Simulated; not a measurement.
# La2Fe2As2O2, PBE: a self-consistent calculation at fixed positions

Program: an electronic-structure code (development build), plane waves with its own PAW datasets. The cell is disordered. It was generated, and needn't be a real material.

## Input

Lengths are in Å, energies in eV and positions fractional. Keys for the starting density, mixing and convergence are left out.

```yaml
crystal:
  lattice:
    - [6.095132, 0.35226, 0.09383]
    - [-0.386695, 5.484735, -1.003129]
    - [0.251133, 0.392838, 4.247262]
  atoms:
    - { symbol: La, position: [0.367578, 0.353947, 0.472548] }
    - { symbol: La, position: [0.598959, 0.942071, 0.896524] }
    - { symbol: Fe, position: [0.84451, 0.682087, 0.337071] }
    - { symbol: Fe, position: [0.041692, 0.213897, 0.984713] }
    - { symbol: As, position: [0.836912, 0.273204, 0.504338] }
    - { symbol: As, position: [0.227656, 0.823482, 0.324722] }
    - { symbol: O, position: [0.048637, 0.857023, 0.755501] }
    - { symbol: O, position: [0.978823, 0.569817, 0.858407] }
kpoints:
  mp_grid: { grid: [3, 3, 4], shift: [0.5, 0.0, 0.5] }
magnetization:
  spin_polarized: false
scf:
  occupations: { method: fermi_dirac }
  lower_state_search: "off"
hamiltonian:
  pseudopotentials: { kind: paw }
  xc: pbe
basis:
  ecutwfc: 420
```

## Result

- Free energy: -32303.7658 eV per cell, -4037.9707 eV per atom (its zero depends on the PAW datasets)
- Energy extrapolated to zero smearing: -32303.5949 eV per cell
- Valence electrons: 96
- k-points at the start of the run: 18
- Spin: not polarised

Electrons near each atom are the smooth valence density's integral over a sphere (radii in Å: La 1.40, Fe 1.40, As 1.40, O 0.95). The spheres may overlap, only waves up to 11 Å⁻¹ are summed, and the values aren't ionic charges.

| Atom | Electrons |
|---|---|
| La 1 | 8.33 |
| La 2 | 8.32 |
| Fe 3 | 15.52 |
| Fe 4 | 15.63 |
| As 5 | 14.22 |
| As 6 | 14.16 |
| O 7 | 5.51 |
| O 8 | 5.48 |

Long-wave Fourier components of the smooth valence density, as its integral over the cell times exp(-iG·r), in electrons:

| h k l | d, Å | Re | Im |
|---|---|---|---|
| 1 0 0 | 6.087 | 29.6 | 4.31 |
| 0 1 0 | 5.565 | 2.27 | 0.95 |
| 0 0 1 | 4.242 | -9.00 | -8.84 |
| 1 -1 0 | 4.123 | -7.35 | -4.47 |
| 1 1 0 | 4.091 | -0.80 | -10.5 |
| 1 0 1 | 3.615 | 2.69 | -6.35 |
| 0 1 -1 | 3.533 | -3.86 | -7.92 |
| 1 0 -1 | 3.359 | 7.44 | -7.20 |
| 0 1 1 | 3.234 | 20.7 | -1.95 |
| 1 -1 1 | 3.153 | -3.78 | 14.8 |
| 2 0 0 | 3.043 | -0.20 | 9.83 |
| 1 1 -1 | 2.966 | -7.91 | -6.13 |
| 1 1 1 | 2.923 | -14.5 | -6.89 |
| 1 -1 -1 | 2.793 | 17.3 | 14.8 |

This state isn't known to be the ground state.
